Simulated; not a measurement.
# Tl2K2O2, PBE: a self-consistent calculation at fixed positions

Program: an electronic-structure code (development build), plane waves with its own PAW datasets. The cell is strained, with displaced atoms. It was generated, and needn't be a real material.

## Input

Lengths are in Å, energies in eV and positions fractional. Keys for the starting density, mixing and convergence are left out.

```yaml
crystal:
  lattice:
    - [0.013698, 3.600771, 0.018169]
    - [6.470984, -1.776042, 0.04634]
    - [1.745292, -0.023488, -6.103272]
  atoms:
    - { symbol: Tl, position: [0.358664, 0.72637, 0.833317] }
    - { symbol: Tl, position: [0.626791, 0.27241, 0.142381] }
    - { symbol: K, position: [0.13333, 0.258302, 0.659139] }
    - { symbol: K, position: [0.894893, 0.751969, 0.332541] }
    - { symbol: O, position: [0.746059, 0.501689, 0.748495] }
    - { symbol: O, position: [0.26872, 0.498609, 0.23694] }
kpoints:
  mp_grid: { grid: [5, 3, 3], shift: [0.5, 0.0, 0.0] }
magnetization:
  spin_polarized: false
scf:
  occupations: { method: fermi_dirac }
  lower_state_search: "off"
hamiltonian:
  pseudopotentials: { kind: paw }
  xc: pbe
basis:
  ecutwfc: 420
```

## Result

- Free energy: -27099.3474 eV per cell, -4516.5579 eV per atom (its zero depends on the PAW datasets)
- Energy extrapolated to zero smearing: -27099.3473 eV per cell
- Valence electrons: 56
- k-points at the start of the run: 23
- Spin: not polarised

Electrons near each atom are the smooth valence density's integral over a sphere (radii in Å: Tl 1.40, K 1.40, O 0.95). The spheres may overlap, only waves up to 11 Å⁻¹ are summed, and the values aren't ionic charges.

| Atom | Electrons |
|---|---|
| Tl 1 | 11.23 |
| Tl 2 | 11.23 |
| K 3 | 7.91 |
| K 4 | 7.89 |
| O 5 | 5.53 |
| O 6 | 5.51 |

Long-wave Fourier components of the smooth valence density, as the integral over the cell of the density times exp(-iG·r), in electrons:

| h k l | d, Å | Re | Im |
|---|---|---|---|
| 0 1 0 | 6.243 | -15.0 | 0.01 |
| 0 0 1 | 6.118 | 4.89 | 0.75 |
| 0 1 1 | 5.103 | -6.42 | -1.54 |
| 0 1 -1 | 3.882 | 2.34 | -0.33 |
| 1 0 0 | 3.469 | -3.08 | -1.18 |
| 1 -1 0 | 3.450 | -1.95 | -0.88 |
| 0 2 1 | 3.140 | 0.86 | -0.59 |
| 0 2 0 | 3.122 | -14.9 | 0.55 |
| 1 -1 -1 | 3.119 | -2.41 | 0.47 |
| 1 0 1 | 3.105 | -3.84 | 0.30 |
| 0 1 2 | 3.092 | -12.3 | -1.31 |
| 0 0 2 | 3.059 | -19.2 | -1.90 |
| 1 0 -1 | 2.937 | -14.1 | 0.70 |
| 1 -1 1 | 2.904 | -14.0 | -1.26 |

This state isn't known to be the ground state.
